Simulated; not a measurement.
# Ca2Te2, PBE with spin-orbit coupling: a self-consistent calculation at fixed positions

Program: an electronic-structure code (development build), plane waves with its own PAW datasets. The cell is strained, with displaced atoms. It was generated, and needn't be a real material.

## Input

Lengths are in Å, energies in eV and positions fractional. Keys for the starting density, mixing and convergence are left out.

```yaml
crystal:
  lattice:
    - [-3.068999, 0.028129, 3.098116]
    - [3.109152, 0.019578, 3.138268]
    - [-0.008551, 6.489139, 0.047707]
  atoms:
    - { symbol: Ca, position: [0.956522, 0.993694, 0.988416] }
    - { symbol: Ca, position: [0.536083, 0.43106, 0.474025] }
    - { symbol: Te, position: [0.942529, 0.975322, 0.547279] }
    - { symbol: Te, position: [0.598663, 0.429421, 0.005981] }
kpoints:
  mp_grid: { grid: [4, 4, 3], shift: [0.5, 0.0, 0.5] }
magnetization:
  noncollinear: true
  spin_orbit: true
scf:
  occupations: { method: fermi_dirac }
hamiltonian:
  pseudopotentials: { kind: paw_fr }
  xc: pbe
basis:
  ecutwfc: 420
```

## Result

- Free energy: -17603.6929 eV per cell, -4400.9232 eV per atom (its zero depends on the PAW datasets)
- Energy extrapolated to zero smearing: -17603.6929 eV per cell
- Valence electrons: 52
- k-points at the start of the run: 24
- Spin: spinor wavefunctions, with every site's spin moment under 0.01 μB

Electrons near each atom are the smooth valence density's integral over a sphere (radii in Å: Ca 1.40, Te 1.40). The spheres may overlap, only waves up to 11 Å⁻¹ are summed, and the values aren't ionic charges.

| Atom | Electrons |
|---|---|
| Ca 1 | 8.69 |
| Ca 2 | 8.49 |
| Te 3 | 14.32 |
| Te 4 | 14.38 |

Long-wave Fourier components of the smooth valence density, as the integral over the cell of the density times exp(-iG·r), in electrons:

| h k l | d, Å | Re | Im |
|---|---|---|---|
| 0 0 1 | 6.489 | 0.72 | 2.86 |
| 0 1 0 | 4.417 | 1.74 | -6.17 |
| 1 0 0 | 4.360 | 1.44 | 15.1 |
| 0 1 1 | 3.666 | -9.34 | 1.60 |
| 1 0 1 | 3.640 | -7.15 | 7.86 |
| 0 1 -1 | 3.637 | -6.98 | -8.44 |
| 1 0 -1 | 3.598 | -5.56 | -1.85 |
| 0 0 2 | 3.244 | 30.0 | -3.64 |
| 1 1 0 | 3.118 | 29.3 | 6.07 |
| 1 -1 0 | 3.089 | 24.2 | -8.63 |
| 1 1 1 | 2.827 | 0.02 | -3.75 |
| 1 1 -1 | 2.794 | 2.58 | -6.58 |
| 1 -1 1 | 2.792 | -4.40 | -2.97 |
| 1 -1 -1 | 2.786 | -1.54 | -7.06 |

This state isn't known to be the ground state.
